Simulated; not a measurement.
# TiInAu2, a composed functional: a self-consistent calculation at fixed positions

Program: an electronic-structure code (development build), plane waves with its own PAW datasets. The cell is strained, with displaced atoms. It was generated, and needn't be a real material.

## Input

Lengths are in Å, energies in eV and positions fractional. Keys for the starting density, mixing and convergence are left out.

```yaml
crystal:
  lattice:
    - [-0.09889, 3.324971, 3.275248]
    - [3.138354, -0.073529, 3.249888]
    - [3.114132, 3.275388, -0.049307]
  atoms:
    - { symbol: Ti, position: [0.549467, 0.589289, 0.467326] }
    - { symbol: In, position: [0.930081, 0.949847, 0.029366] }
    - { symbol: Au, position: [0.166846, 0.247974, 0.288849] }
    - { symbol: Au, position: [0.736954, 0.902102, 0.655603] }
kpoints:
  mp_grid: { grid: [5, 5, 5], shift: [0.0, 0.5, 0.0] }
magnetization:
  spin_polarized: false
scf:
  occupations: { method: gaussian, width: 0.034 }
  lower_state_search: "off"
hamiltonian:
  pseudopotentials: { kind: paw }
  xc: { exchange: rpw86, correlation: pbe }
basis:
  ecutwfc: 420
```

## Result

- Free energy: -34621.7967 eV per cell, -8655.4492 eV per atom (its zero depends on the PAW datasets)
- Energy extrapolated to zero smearing: -34621.7960 eV per cell
- Valence electrons: 63
- k-points at the start of the run: 63
- Spin: not polarised

Electrons near each atom are the smooth valence density's integral over a sphere (radii in Å: Ti 1.40, In 1.40, Au 1.40). The spheres may overlap, only waves up to 11 Å⁻¹ are summed, and the values aren't ionic charges.

| Atom | Electrons |
|---|---|
| Ti 1 | 11.23 |
| In 2 | 12.05 |
| Au 3 | 18.18 |
| Au 4 | 18.33 |

Long-wave Fourier components of the smooth valence density, as its integral over the cell times exp(-iG·r), in electrons:

| h k l | d, Å | Re | Im |
|---|---|---|---|
| 1 0 0 | 3.838 | 5.83 | 8.38 |
| 0 1 0 | 3.796 | 12.8 | 1.52 |
| 0 0 1 | 3.759 | -10.6 | -5.35 |
| 1 1 1 | 3.683 | -6.82 | 9.99 |
| 1 0 1 | 3.335 | -6.36 | -10.3 |
| 1 1 0 | 3.287 | -8.10 | 2.77 |
| 0 1 1 | 3.173 | -8.42 | 5.54 |
| 0 1 -1 | 2.350 | 18.1 | -7.88 |
| 1 -1 0 | 2.344 | 23.7 | 14.2 |
| 2 1 1 | 2.332 | 21.0 | 4.78 |
| 1 0 -1 | 2.310 | 23.5 | 2.29 |
| 1 2 1 | 2.257 | 16.1 | -6.37 |
| 1 1 2 | 2.257 | 26.7 | 2.56 |
| 2 0 1 | 2.021 | -1.01 | 4.90 |

This state isn't known to be the ground state.
